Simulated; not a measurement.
# In4As4Ca2, PBE: a self-consistent calculation at fixed positions

Program: an electronic-structure code (development build), plane waves with its own PAW datasets. The cell is a slab in vacuum. It was generated, and needn't be a real material.

## Input

Lengths are in Å, energies in eV and positions fractional. Keys for the starting density, mixing and convergence are left out.

```yaml
crystal:
  lattice:
    - [17.930401, 0.0, 0.0]
    - [-0.492958, 4.02135, 0.0]
    - [0.0, 0.0, 14.399807]
  atoms:
    - { symbol: In, position: [0.213479, 0.204892, 0.234266] }
    - { symbol: In, position: [0.711852, 0.968745, 0.200856] }
    - { symbol: In, position: [0.35609, 0.277723, 0.200929] }
    - { symbol: In, position: [0.851759, 0.044832, 0.153455] }
    - { symbol: As, position: [0.629501, 0.394137, 0.131801] }
    - { symbol: As, position: [0.116297, 0.14933, 0.0859] }
    - { symbol: As, position: [0.901004, 0.563003, 0.047068] }
    - { symbol: As, position: [0.396263, 0.309577, 0.016968] }
    - { symbol: Ca, position: [0.041594, 0.602732, 0.193824] }
    - { symbol: Ca, position: [0.5145, 0.863946, 0.070575] }
kpoints:
  mp_grid: { grid: [1, 5, 1], shift: [0.5, 0.5, 0.0] }
magnetization:
  spin_polarized: false
scf:
  occupations: { method: fermi_dirac }
  lower_state_search: "off"
hamiltonian:
  pseudopotentials: { kind: paw }
  xc: pbe
basis:
  ecutwfc: 420
```

## Result

- Free energy: -45446.5993 eV per cell, -4544.6599 eV per atom (its zero depends on the PAW datasets)
- Energy extrapolated to zero smearing: -45446.4533 eV per cell
- Valence electrons: 132
- k-points at the start of the run: 3
- Spin: not polarised

Electrons near each atom are the smooth valence density's integral over a sphere (radii in Å: In 1.40, As 1.40, Ca 1.40). The spheres may overlap, only waves up to 11 Å⁻¹ are summed, and the values aren't ionic charges.

| Atom | Electrons |
|---|---|
| In 1 | 11.41 |
| In 2 | 11.47 |
| In 3 | 11.40 |
| In 4 | 11.49 |
| As 5 | 13.99 |
| As 6 | 13.81 |
| As 7 | 13.81 |
| As 8 | 13.77 |
| Ca 9 | 8.40 |
| Ca 10 | 8.37 |

Long-wave Fourier components of the smooth valence density, as the integral over the cell of the density times exp(-iG·r), in electrons:

| h k l | d, Å | Re | Im |
|---|---|---|---|
| 1 0 0 | 17.797 | 0.40 | -0.94 |
| 0 0 1 | 14.400 | 79.6 | -84.2 |
| 1 0 1 | 11.194 | -0.68 | -0.34 |
| 1 0 -1 | 11.194 | -2.36 | 6.79 |
| 2 0 0 | 8.899 | -2.13 | 4.99 |
| 2 0 1 | 7.570 | 4.89 | 22.5 |
| 2 0 -1 | 7.570 | 19.5 | -3.61 |
| 0 0 2 | 7.200 | -4.76 | -75.9 |
| 1 0 2 | 6.674 | 7.16 | -2.30 |
| 1 0 -2 | 6.674 | -15.6 | 4.98 |
| 3 0 0 | 5.932 | 1.32 | -6.02 |
| 2 0 2 | 5.597 | 20.9 | 13.9 |
| 2 0 -2 | 5.597 | 34.8 | 19.2 |
| 3 0 1 | 5.485 | -6.46 | -10.2 |

This state isn't known to be the ground state.
